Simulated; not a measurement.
# Bi2Cl4Cu2S2, a composed functional: a self-consistent calculation at fixed positions

Program: an electronic-structure code (development build), plane waves with its own PAW datasets. The cell is strained, with displaced atoms. It was generated, and needn't be a real material.

## Input

Lengths are in Å, energies in eV and positions fractional. Keys for the starting density, mixing and convergence are left out.

```yaml
crystal:
  lattice:
    - [4.159233, 0.092813, -0.022456]
    - [1.93012, -6.295463, 0.06021]
    - [0.048641, 0.096067, -8.681115]
  atoms:
    - { symbol: Bi, position: [0.311208, 0.392739, 0.749359] }
    - { symbol: Bi, position: [0.696065, 0.59277, 0.252294] }
    - { symbol: Cl, position: [0.364403, 0.293904, 0.442017] }
    - { symbol: Cl, position: [0.641301, 0.706813, 0.935928] }
    - { symbol: Cl, position: [0.632548, 0.707874, 0.55053] }
    - { symbol: Cl, position: [0.362005, 0.291795, 0.058026] }
    - { symbol: Cu, position: [0.003232, 0.003654, 0.5038] }
    - { symbol: Cu, position: [0.015015, 0.992043, 0.001582] }
    - { symbol: S, position: [0.921741, 0.138903, 0.747432] }
    - { symbol: S, position: [0.086843, 0.876292, 0.25376] }
kpoints:
  mp_grid: { grid: [5, 3, 2], shift: [0.5, 0.0, 0.0] }
magnetization:
  spin_polarized: false
scf:
  occupations: { method: gaussian, width: 0.1074 }
  lower_state_search: "off"
hamiltonian:
  pseudopotentials: { kind: paw }
  xc: { exchange: { slater: 0.33, rpw86: 0.67 }, correlation: pbe }
basis:
  ecutwfc: 420
```

## Result

- Free energy: -43944.3328 eV per cell, -4394.4333 eV per atom (its zero depends on the PAW datasets)
- Energy extrapolated to zero smearing: -43944.3328 eV per cell
- Valence electrons: 108
- k-points at the start of the run: 16
- Spin: not polarised

Electrons near each atom are the smooth valence density's integral over a sphere (radii in Å: Bi 1.40, Cl 1.28, Cu 1.40, S 1.32). The spheres may overlap, only waves up to 11 Å⁻¹ are summed, and the values aren't ionic charges.

| Atom | Electrons |
|---|---|
| Bi 1 | 12.61 |
| Bi 2 | 12.54 |
| Cl 3 | 6.16 |
| Cl 4 | 6.14 |
| Cl 5 | 6.16 |
| Cl 6 | 6.15 |
| Cu 7 | 18.41 |
| Cu 8 | 18.27 |
| S 9 | 5.37 |
| S 10 | 5.30 |

Long-wave Fourier components of the smooth valence density, as its integral over the cell times exp(-iG·r), in electrons:

| h k l | d, Å | Re | Im |
|---|---|---|---|
| 0 0 1 | 8.679 | -0.65 | 0.19 |
| 0 1 0 | 6.336 | 15.6 | -0.73 |
| 0 1 -1 | 5.172 | -12.5 | 0.46 |
| 0 1 1 | 5.065 | 12.5 | 1.51 |
| 0 0 2 | 4.340 | 19.1 | -0.20 |
| 1 0 0 | 4.003 | 19.3 | -1.86 |
| 1 1 0 | 3.896 | 23.5 | -2.03 |
| 1 0 1 | 3.659 | 9.42 | -1.26 |
| 0 1 -2 | 3.618 | 39.1 | 2.74 |
| 1 0 -1 | 3.612 | -9.01 | -1.18 |
| 1 1 1 | 3.558 | -10.8 | -0.08 |
| 1 1 -1 | 3.551 | 10.2 | 0.53 |
| 0 1 2 | 3.544 | 36.9 | -0.06 |
| 0 2 0 | 3.168 | 21.4 | 1.34 |

This state isn't known to be the ground state.
